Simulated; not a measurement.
# F6NaAgCs2, PBE: a self-consistent calculation at fixed positions

Program: an electronic-structure code (development build), plane waves with its own PAW datasets. The cell is a crystal's, with a point defect. It was generated, and needn't be a real material.

## Input

Lengths are in Å, energies in eV and positions fractional. Keys for the starting density, mixing and convergence are left out.

```yaml
crystal:
  lattice:
    - [-0.046035, 4.395294, 4.619133]
    - [4.265809, 0.054295, 4.518803]
    - [4.383969, 4.413124, -0.063865]
  atoms:
    - { symbol: F, position: [0.78723, 0.215844, 0.225499] }
    - { symbol: F, position: [0.236465, 0.773266, 0.223164] }
    - { symbol: F, position: [0.240381, 0.784855, 0.746724] }
    - { symbol: F, position: [0.744595, 0.241527, 0.805683] }
    - { symbol: F, position: [0.234457, 0.249163, 0.732074] }
    - { symbol: F, position: [0.780946, 0.776686, 0.208357] }
    - { symbol: Na, position: [0.539042, 0.471179, 0.496734] }
    - { symbol: Ag, position: [0.993918, 0.986829, 0.035474] }
    - { symbol: Cs, position: [0.259889, 0.215647, 0.239728] }
    - { symbol: Cs, position: [0.736433, 0.738196, 0.758418] }
kpoints:
  mp_grid: { grid: [4, 4, 4], shift: [0.5, 0.5, 0.5] }
magnetization:
  spin_polarized: false
scf:
  occupations: { method: fermi_dirac }
  lower_state_search: "off"
hamiltonian:
  pseudopotentials: { kind: paw }
  xc: pbe
total_charge: 1
basis:
  ecutwfc: 420
```

## Result

- Free energy: -25276.0047 eV per cell, -2527.6005 eV per atom (its zero depends on the PAW datasets)
- Energy extrapolated to zero smearing: -25275.9168 eV per cell
- Valence electrons: 87
- k-points at the start of the run: 32
- Spin: not polarised

Electrons near each atom are the smooth valence density's integral over a sphere (radii in Å: F 0.96, Na 1.40, Ag 1.40, Cs 1.40). The spheres may overlap, only waves up to 11 Å⁻¹ are summed, and the values aren't ionic charges.

| Atom | Electrons |
|---|---|
| F 1 | 6.71 |
| F 2 | 6.66 |
| F 3 | 6.58 |
| F 4 | 6.61 |
| F 5 | 6.57 |
| F 6 | 6.65 |
| Na 7 | 8.23 |
| Ag 8 | 18.53 |
| Cs 9 | 6.68 |
| Cs 10 | 6.68 |

Long-wave Fourier components of the smooth valence density, as its integral over the cell times exp(-iG·r), in electrons:

| h k l | d, Å | Re | Im |
|---|---|---|---|
| 0 0 1 | 5.201 | 13.6 | -3.55 |
| 1 0 0 | 5.169 | 11.6 | 2.16 |
| 1 1 1 | 5.104 | 13.6 | -1.40 |
| 0 1 0 | 5.019 | 14.1 | -0.17 |
| 1 1 0 | 4.598 | 24.9 | 0.33 |
| 1 0 1 | 4.377 | 24.6 | -2.48 |
| 0 1 1 | 4.345 | 24.8 | -3.52 |
| 1 0 -1 | 3.218 | 15.0 | 7.73 |
| 2 1 1 | 3.184 | 15.3 | -2.48 |
| 0 1 -1 | 3.157 | 15.2 | 7.34 |
| 1 1 2 | 3.110 | 15.0 | 0.32 |
| 1 2 1 | 3.102 | 15.0 | 1.53 |
| 1 -1 0 | 3.058 | 14.6 | -4.08 |
| 2 1 0 | 2.776 | 2.19 | 4.37 |

This state isn't known to be the ground state.
